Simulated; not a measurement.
# W2Na2S4, r2SCAN: a self-consistent calculation at fixed positions

Program: an electronic-structure code (development build), plane waves with its own PAW datasets. The cell is disordered. It was generated, and needn't be a real material.

## Input

Lengths are in Å, energies in eV and positions fractional. Keys for the starting density, mixing and convergence are left out.

```yaml
crystal:
  lattice:
    - [4.858536, -0.243247, 0.147948]
    - [0.388889, 6.444578, 0.544895]
    - [-0.779767, 0.274103, 4.871849]
  atoms:
    - { symbol: W, position: [0.850954, 0.388874, 0.714063] }
    - { symbol: W, position: [0.020541, 0.130399, 0.254188] }
    - { symbol: Na, position: [0.760145, 0.716377, 0.07785] }
    - { symbol: Na, position: [0.300573, 0.526714, 0.37492] }
    - { symbol: S, position: [0.543294, 0.162474, 0.398608] }
    - { symbol: S, position: [0.441578, 0.854982, 0.610444] }
    - { symbol: S, position: [0.247716, 0.864723, 0.996809] }
    - { symbol: S, position: [0.947175, 0.788898, 0.589532] }
kpoints:
  mp_grid: { grid: [4, 3, 4], shift: [0.0, 0.0, 0.5] }
magnetization:
  spin_polarized: false
scf:
  occupations: { method: fermi_dirac }
  lower_state_search: "off"
hamiltonian:
  pseudopotentials: { kind: paw }
  xc: r2scan
basis:
  ecutwfc: 500
```

## Result

- Free energy: -27388.0546 eV per cell, -3423.5068 eV per atom (its zero depends on the PAW datasets)
- Energy extrapolated to zero smearing: -27387.9458 eV per cell
- Valence electrons: 70
- k-points at the start of the run: 24
- Spin: not polarised

Electrons near each atom are the smooth valence density's integral over a sphere (radii in Å: W 1.40, Na 1.40, S 1.32). The spheres may overlap, only waves up to 11 Å⁻¹ are summed, and the values aren't ionic charges.

| Atom | Electrons |
|---|---|
| W 1 | 12.02 |
| W 2 | 12.14 |
| Na 3 | 8.54 |
| Na 4 | 8.54 |
| S 5 | 5.48 |
| S 6 | 5.48 |
| S 7 | 5.45 |
| S 8 | 5.44 |

Long-wave Fourier components of the smooth valence density, as its integral over the cell times exp(-iG·r), in electrons:

| h k l | d, Å | Re | Im |
|---|---|---|---|
| 0 1 0 | 6.423 | -0.69 | 1.17 |
| 0 0 1 | 4.857 | -7.32 | -6.84 |
| 1 0 0 | 4.823 | 11.0 | 4.24 |
| 0 1 1 | 4.145 | 1.18 | 0.11 |
| 1 1 0 | 3.914 | 2.60 | -10.2 |
| 1 -1 0 | 3.802 | -0.11 | 3.07 |
| 1 0 -1 | 3.676 | 11.7 | 6.06 |
| 0 1 -1 | 3.650 | 5.65 | 12.9 |
| 1 -1 -1 | 3.301 | -3.35 | 11.3 |
| 1 0 1 | 3.215 | -5.27 | 5.09 |
| 0 2 0 | 3.211 | -4.21 | -0.64 |
| 1 1 -1 | 3.090 | -11.5 | -4.21 |
| 1 1 1 | 3.007 | 1.66 | -10.3 |
| 0 2 1 | 2.857 | -26.5 | -1.56 |

This state isn't known to be the ground state.
